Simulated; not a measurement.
# CdF2, PBE: a self-consistent calculation at fixed positions

Program: an electronic-structure code (development build), plane waves with its own PAW datasets. The cell is strained, with displaced atoms. It was generated, and needn't be a real material.

## Input

Lengths are in Å, energies in eV and positions fractional. Keys for the starting density, mixing and convergence are left out.

```yaml
crystal:
  lattice:
    - [0.019816, 2.592019, 2.671905]
    - [2.730101, -0.054879, 2.7466]
    - [2.760679, 2.697292, -0.085457]
  atoms:
    - { symbol: Cd, position: [0.997369, 0.983934, 0.007472] }
    - { symbol: F, position: [0.247199, 0.246458, 0.260724] }
    - { symbol: F, position: [0.756988, 0.753467, 0.74651] }
kpoints:
  mp_grid: { grid: [6, 6, 6], shift: [0.5, 0.5, 0.5] }
magnetization:
  spin_polarized: false
scf:
  occupations: { method: fermi_dirac, width: 0.0432 }
  lower_state_search: "off"
hamiltonian:
  pseudopotentials: { kind: paw }
  xc: pbe
basis:
  ecutwfc: 420
```

## Result

- Free energy: -9872.1338 eV per cell, -3290.7113 eV per atom (its zero depends on the PAW datasets)
- Energy extrapolated to zero smearing: -9872.1338 eV per cell
- Valence electrons: 34
- k-points at the start of the run: 108
- Spin: not polarised

Electrons near each atom are the smooth valence density's integral over a sphere (radii in Å: Cd 1.40, F 0.96). The spheres may overlap, only waves up to 11 Å⁻¹ are summed, and the values aren't ionic charges.

| Atom | Electrons |
|---|---|
| Cd 1 | 18.51 |
| F 2 | 6.69 |
| F 3 | 6.69 |

Long-wave Fourier components of the smooth valence density, as its integral over the cell times exp(-iG·r), in electrons:

| h k l | d, Å | Re | Im |
|---|---|---|---|
| 0 0 1 | 3.225 | 13.5 | -0.65 |
| 0 1 0 | 3.177 | 14.1 | 1.40 |
| 1 1 1 | 3.092 | 13.6 | 0.96 |
| 1 0 0 | 3.061 | 14.0 | 0.22 |
| 1 1 0 | 2.748 | 2.12 | 1.62 |
| 0 1 1 | 2.735 | 2.17 | 0.92 |
| 1 0 1 | 2.668 | 2.13 | -0.01 |
| 0 1 -1 | 1.974 | 16.9 | 1.54 |
| 1 0 -1 | 1.942 | 16.7 | 0.65 |
| 1 2 1 | 1.936 | 16.5 | 1.27 |
| 1 1 2 | 1.928 | 16.6 | -0.23 |
| 1 -1 0 | 1.893 | 16.2 | -0.84 |
| 2 1 1 | 1.860 | 15.8 | 0.39 |
| 1 1 -1 | 1.684 | 7.86 | 1.21 |

This state isn't known to be the ground state.
